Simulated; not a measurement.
# Fe, r2SCAN: a self-consistent calculation at fixed positions

Program: an electronic-structure code (development build), plane waves with its own PAW datasets. The system is an isolated atom, molecule or cluster in a periodic box.

## Input

Lengths are in Å, energies in eV and positions fractional. Keys for the starting density, mixing and convergence are left out.

```yaml
crystal:
  lattice:
    - [10.078696, 0.0, 0.0]
    - [0.0, 10.078696, 0.0]
    - [0.0, 0.0, 10.078696]
  atoms:
    - { symbol: Fe, position: [0.5, 0.5, 0.5], spin: 4.0 }
kpoints:
  mp_grid: { grid: [1, 1, 1], shift: [0.0, 0.0, 0.0] }
magnetization:
  spin_polarized: true
scf:
  occupations: { method: fermi_dirac }
hamiltonian:
  pseudopotentials: { kind: paw }
  xc: r2scan
basis:
  ecutwfc: 500
```

## Result

- Free energy: -4481.2317 eV per cell, -4481.2317 eV per atom (its zero depends on the PAW datasets)
- Energy extrapolated to zero smearing: -4481.2285 eV per cell
- Valence electrons: 16
- k-points at the start of the run: 1 (the crystal's symmetry wasn't imposed)
- Spin: collinear
- Total spin moment of the cell: about 4.0 μB

Electrons near each atom are the smooth valence density's integral over a sphere (radii in Å: Fe 1.40). The spheres may overlap, only waves up to 11 Å⁻¹ are summed, and the values aren't ionic charges. The spin moments are the program's own, from other spheres that don't overlap.

| Atom | Electrons | Spin moment, μB |
|---|---|---|
| Fe 1 | 14.69 | 4.00 |

Long-wave Fourier components of the smooth valence density, as its integral over the cell times exp(-iG·r), in electrons:

| h k l | d, Å | Re | Im |
|---|---|---|---|
| 0 0 1 | 10.079 | -15.3 | 0.00 |
| 0 1 0 | 10.079 | -15.3 | 0.00 |
| 1 0 0 | 10.079 | -15.4 | 0.00 |
| 0 1 1 | 7.127 | 14.7 | 0.00 |
| 0 1 -1 | 7.127 | 14.7 | 0.00 |
| 1 0 1 | 7.127 | 14.8 | 0.00 |
| 1 0 -1 | 7.127 | 14.8 | 0.00 |
| 1 1 0 | 7.127 | 14.8 | 0.00 |
| 1 -1 0 | 7.127 | 14.8 | 0.00 |
| 1 1 1 | 5.819 | -14.3 | 0.00 |
| 1 1 -1 | 5.819 | -14.3 | 0.00 |
| 1 -1 1 | 5.819 | -14.3 | 0.00 |
| 1 -1 -1 | 5.819 | -14.3 | 0.00 |
| 0 0 2 | 5.039 | 13.7 | 0.00 |

This state isn't known to be the ground state.
